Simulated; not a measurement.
# O2Tb2Br2, r2SCANh: a self-consistent calculation at fixed positions

Program: an electronic-structure code (development build), plane waves with its own PAW datasets. The cell is a known structure type with other elements put in, at an estimated volume. It was generated, and needn't be a real material.

## Input

Lengths are in Å, energies in eV and positions fractional. Keys for the starting density, mixing and convergence are left out.

```yaml
crystal:
  lattice:
    - [4.032489, 0.0, 0.0]
    - [0.0, 4.032489, 0.0]
    - [0.0, 0.0, 7.167146]
  atoms:
    - { symbol: O, position: [0.0, 0.0, 0.0] }
    - { symbol: O, position: [0.5, 0.5, 0.0] }
    - { symbol: Tb, position: [0.5, 0.0, 0.1622], spin: 6.0 }
    - { symbol: Tb, position: [0.0, 0.5, 0.8378], spin: -6.0 }
    - { symbol: Br, position: [0.5, 0.0, 0.6349] }
    - { symbol: Br, position: [0.0, 0.5, 0.3651] }
kpoints:
  mp_grid: { grid: [5, 5, 3], shift: [0, 0, 0] }
magnetization:
  spin_polarized: true
scf:
  occupations: { method: fermi_dirac }
hamiltonian:
  pseudopotentials: { kind: paw }
  xc: r2scanh
basis:
  ecutwfc: 500
```

## Result

- Free energy: -26647.5545 eV per cell, -4441.2591 eV per atom (its zero depends on the PAW datasets)
- Energy extrapolated to zero smearing: -26647.5545 eV per cell
- Valence electrons: 64
- k-points at the start of the run: 12
- Spin: collinear
- Total spin moment of the cell: about 0.0 μB

Electrons near each atom are the smooth valence density's integral over a sphere (radii in Å: O 0.95, Tb 1.40, Br 1.40). The spheres may overlap, only waves up to 11 Å⁻¹ are summed, and the values aren't ionic charges. The spin moments are the program's own, from other spheres that don't overlap.

| Atom | Electrons | Spin moment, μB |
|---|---|---|
| O 1 | 5.75 | 0.00 |
| O 2 | 5.75 | 0.00 |
| Tb 3 | 16.62 | 5.93 |
| Tb 4 | 16.62 | -5.93 |
| Br 5 | 6.17 | 0.01 |
| Br 6 | 6.17 | -0.01 |

Long-wave Fourier components of the smooth valence density, as its integral over the cell times exp(-iG·r), in electrons:

| h k l | d, Å | Re | Im |
|---|---|---|---|
| 0 0 1 | 7.167 | 21.4 | 0.00 |
| 0 0 2 | 3.584 | -2.42 | 0.00 |
| 0 1 1 | 3.514 | 0.00 | -16.1 |
| 0 1 -1 | 3.514 | 0.00 | 16.1 |
| 1 0 1 | 3.514 | 0.00 | 16.1 |
| 1 0 -1 | 3.514 | 0.00 | -16.1 |
| 1 1 0 | 2.851 | -18.4 | 0.00 |
| 1 -1 0 | 2.851 | -18.4 | 0.00 |
| 0 1 2 | 2.679 | 0.00 | -23.3 |
| 0 1 -2 | 2.679 | 0.00 | 23.3 |
| 1 0 2 | 2.679 | 0.00 | 23.3 |
| 1 0 -2 | 2.679 | 0.00 | -23.3 |
| 1 1 1 | 2.649 | 0.47 | 0.00 |
| 1 1 -1 | 2.649 | 0.47 | 0.00 |

This state isn't known to be the ground state. A hybrid can settle in a wrong state on a partly filled d or f shell, so these values are doubtful.
